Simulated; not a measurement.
# K2S8Ce2Si2, a composed functional: a self-consistent calculation at fixed positions

Program: an electronic-structure code (development build), plane waves with its own PAW datasets. The cell is strained, with displaced atoms. It was generated, and needn't be a real material.

## Input

Lengths are in Å, energies in eV and positions fractional. Keys for the starting density, mixing and convergence are left out.

```yaml
crystal:
  lattice:
    - [6.617993, -0.06401, 0.027]
    - [-0.064703, 7.011947, -0.028118]
    - [-2.618885, -0.009641, 8.286168]
  atoms:
    - { symbol: K, position: [0.715339, 0.274904, 0.928058] }
    - { symbol: K, position: [0.306738, 0.745154, 0.067932] }
    - { symbol: S, position: [0.992451, 0.998887, 0.249062] }
    - { symbol: S, position: [0.981694, 0.473752, 0.722214] }
    - { symbol: S, position: [0.022666, 0.971941, 0.698228] }
    - { symbol: S, position: [0.011486, 0.50626, 0.254817] }
    - { symbol: Ce, position: [0.738389, 0.273008, 0.445209] }
    - { symbol: Ce, position: [0.236749, 0.768686, 0.563974] }
    - { symbol: Si, position: [0.238275, 0.269086, 0.296506] }
    - { symbol: Si, position: [0.793141, 0.737576, 0.70696] }
    - { symbol: S, position: [0.404937, 0.250501, 0.169223] }
    - { symbol: S, position: [0.566165, 0.751567, 0.860686] }
    - { symbol: S, position: [0.403036, 0.246824, 0.581718] }
    - { symbol: S, position: [0.591582, 0.783441, 0.442296] }
kpoints:
  mp_grid: { grid: [3, 3, 2], shift: [0.0, 0.5, 0.0] }
magnetization:
  spin_polarized: false
scf:
  occupations: { method: fermi_dirac }
  lower_state_search: "off"
hamiltonian:
  pseudopotentials: { kind: paw }
  xc:
    exchange: { pbe: { weight: 1.0, kappa: 0.523, mu: 0.1161 } }
    correlation: lyp
basis:
  ecutwfc: 420
```

## Result

- Free energy: -24230.6357 eV per cell, -1730.7597 eV per atom (its zero depends on the PAW datasets)
- Energy extrapolated to zero smearing: -24230.2990 eV per cell
- Valence electrons: 98
- k-points at the start of the run: 10
- Spin: not polarised

Electrons near each atom are the smooth valence density's integral over a sphere (radii in Å: K 1.40, S 1.32, Ce 1.40, Si 1.40). The spheres may overlap, only waves up to 11 Å⁻¹ are summed, and the values aren't ionic charges.

| Atom | Electrons |
|---|---|
| K 1 | 7.81 |
| K 2 | 7.82 |
| S 3 | 5.19 |
| S 4 | 5.34 |
| S 5 | 5.42 |
| S 6 | 5.30 |
| Ce 7 | 9.24 |
| Ce 8 | 9.28 |
| Si 9 | 4.19 |
| Si 10 | 3.52 |
| S 11 | 5.73 |
| S 12 | 5.29 |
| S 13 | 5.26 |
| S 14 | 5.28 |

Long-wave Fourier components of the smooth valence density, as its integral over the cell times exp(-iG·r), in electrons:

| h k l | d, Å | Re | Im |
|---|---|---|---|
| 0 0 1 | 8.297 | -12.8 | 0.47 |
| 0 1 0 | 7.011 | -1.03 | 0.38 |
| 1 0 0 | 6.317 | -0.18 | -1.01 |
| 1 0 -1 | 5.952 | 2.33 | -0.27 |
| 0 1 -1 | 5.377 | 6.22 | 0.74 |
| 0 1 1 | 5.334 | -10.8 | 0.74 |
| 1 -1 0 | 4.742 | -15.4 | -3.43 |
| 1 1 0 | 4.646 | 14.4 | -2.29 |
| 1 -1 -1 | 4.568 | -1.98 | 4.98 |
| 1 1 -1 | 4.507 | -2.46 | -3.13 |
| 1 0 1 | 4.431 | -8.82 | 0.40 |
| 0 0 2 | 4.148 | 2.29 | -4.12 |
| 1 0 -2 | 4.067 | 4.22 | 6.08 |
| 1 -1 1 | 3.778 | 0.61 | 2.04 |

This state isn't known to be the ground state.
